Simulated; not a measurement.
# MnS, r2SCAN: a self-consistent calculation at fixed positions

Program: an electronic-structure code (development build), plane waves with its own PAW datasets. The cell is a known structure type with other elements put in, at an estimated volume. It was generated, and needn't be a real material.

## Input

Lengths are in Å, energies in eV and positions fractional. Keys for the starting density, mixing and convergence are left out.

```yaml
crystal:
  lattice:
    - [0.0, 2.79694714, 2.79694714]
    - [2.79694714, 0.0, 2.79694714]
    - [2.79694714, 2.79694714, 0.0]
  atoms:
    - { symbol: Mn, position: [0.0, 0.0, 0.0], spin: 4.5 }
    - { symbol: S, position: [0.25, 0.25, 0.25] }
kpoints:
  mp_grid: { grid: [6, 6, 6], shift: [0.0, 0.0, 0.0] }
magnetization:
  spin_polarized: true
scf:
  occupations: { method: fermi_dirac }
hamiltonian:
  pseudopotentials: { kind: paw }
  xc: r2scan
basis:
  ecutwfc: 500
```

## Result

- Free energy: -4811.8541 eV per cell, -2405.9271 eV per atom (its zero depends on the PAW datasets)
- Energy extrapolated to zero smearing: -4811.8531 eV per cell
- Valence electrons: 21
- k-points at the start of the run: 16
- Spin: collinear
- Total spin moment of the cell: about 5.0 μB

Electrons near each atom are the smooth valence density's integral over a sphere (radii in Å: Mn 1.40, S 1.32). The spheres may overlap, only waves up to 11 Å⁻¹ are summed, and the values aren't ionic charges. The spin moments are the program's own, from other spheres that don't overlap.

| Atom | Electrons | Spin moment, μB |
|---|---|---|
| Mn 1 | 14.05 | 4.30 |
| S 2 | 5.52 | 0.11 |

Long-wave Fourier components of the smooth valence density, as its integral over the cell times exp(-iG·r), in electrons:

| h k l | d, Å | Re | Im |
|---|---|---|---|
| 0 0 1 | 3.230 | 10.7 | -3.04 |
| 0 1 0 | 3.230 | 10.7 | -3.04 |
| 1 0 0 | 3.230 | 10.7 | -3.04 |
| 1 1 1 | 3.230 | 10.7 | 3.04 |
| 0 1 1 | 2.797 | 7.56 | 0.00 |
| 1 0 1 | 2.797 | 7.56 | 0.00 |
| 1 1 0 | 2.797 | 7.56 | 0.00 |
| 0 1 -1 | 1.978 | 8.24 | 0.00 |
| 1 0 -1 | 1.978 | 8.24 | 0.00 |
| 1 1 2 | 1.978 | 8.24 | 0.00 |
| 1 2 1 | 1.978 | 8.24 | 0.00 |
| 1 -1 0 | 1.978 | 8.24 | 0.00 |
| 2 1 1 | 1.978 | 8.24 | 0.00 |
| 0 1 2 | 1.687 | 6.24 | 0.17 |

This state isn't known to be the ground state.
